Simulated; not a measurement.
# Tl4S4, PBE0: a self-consistent calculation at fixed positions

Program: an electronic-structure code (development build), plane waves with its own PAW datasets. The cell is a known structure type with other elements put in, then strained and with its atoms displaced. It was generated, and needn't be a real material.

## Input

Lengths are in Å, energies in eV and positions fractional. Keys for the starting density, mixing and convergence are left out.

```yaml
crystal:
  lattice:
    - [2.088767, 3.719005, 0.060341]
    - [-1.90094, 3.610563, 0.0539]
    - [0.022967, 0.235201, 14.558697]
  atoms:
    - { symbol: Tl, position: [0.339622, 0.335609, 0.10222] }
    - { symbol: Tl, position: [0.680803, 0.66171, 0.594186] }
    - { symbol: Tl, position: [0.313077, 0.375023, 0.399395] }
    - { symbol: Tl, position: [0.661187, 0.669724, 0.892202] }
    - { symbol: S, position: [0.96171, 0.056646, 0.996701] }
    - { symbol: S, position: [0.00629, 0.006717, 0.507391] }
    - { symbol: S, position: [0.654004, 0.681339, 0.25472] }
    - { symbol: S, position: [0.314011, 0.333968, 0.751144] }
kpoints:
  mp_grid: { grid: [3, 3, 1], shift: [0, 0, 0] }
magnetization:
  spin_polarized: false
scf:
  occupations: { method: gaussian, width: 0.0461 }
hamiltonian:
  pseudopotentials: { kind: paw }
  xc: pbe0
basis:
  ecutwfc: 420
```

## Result

The hybrid ran on the mesh above. Its free energy and density were then corrected to a 5×5×2 mesh, by adding the change that a PBE run showed between the two meshes.

- Free energy: -49388.8616 eV per cell, -6173.6077 eV per atom (its zero depends on the PAW datasets)
- Valence electrons: 76
- k-points at the start of the run: 5
- Spin: not polarised

Electrons near each atom are the smooth valence density's integral over a sphere (radii in Å: Tl 1.40, S 1.32). The spheres may overlap, only waves up to 11 Å⁻¹ are summed, and the values aren't ionic charges.

| Atom | Electrons |
|---|---|
| Tl 1 | 11.15 |
| Tl 2 | 11.20 |
| Tl 3 | 11.15 |
| Tl 4 | 11.13 |
| S 5 | 5.27 |
| S 6 | 5.31 |
| S 7 | 5.02 |
| S 8 | 5.02 |

Long-wave Fourier components of the smooth valence density, as its integral over the cell times exp(-iG·r), in electrons:

| h k l | d, Å | Re | Im |
|---|---|---|---|
| 0 0 1 | 14.553 | -0.83 | 0.32 |
| 0 0 2 | 7.277 | 13.1 | 0.63 |
| 0 0 3 | 4.851 | -2.30 | 0.76 |
| 1 1 0 | 3.659 | -12.3 | 0.00 |
| 0 0 4 | 3.638 | -13.1 | -2.90 |
| 1 0 0 | 3.580 | -11.7 | 0.21 |
| 1 1 1 | 3.576 | 11.6 | -1.16 |
| 1 1 -1 | 3.523 | -11.1 | 0.83 |
| 1 0 1 | 3.491 | -12.4 | 1.24 |
| 1 0 -1 | 3.463 | 9.43 | -0.03 |
| 0 1 0 | 3.425 | -14.1 | 0.10 |
| 0 1 1 | 3.344 | -7.99 | -1.19 |
| 0 1 -1 | 3.325 | 11.0 | -3.06 |
| 1 1 2 | 3.312 | 5.72 | 0.34 |

This state isn't known to be the ground state.
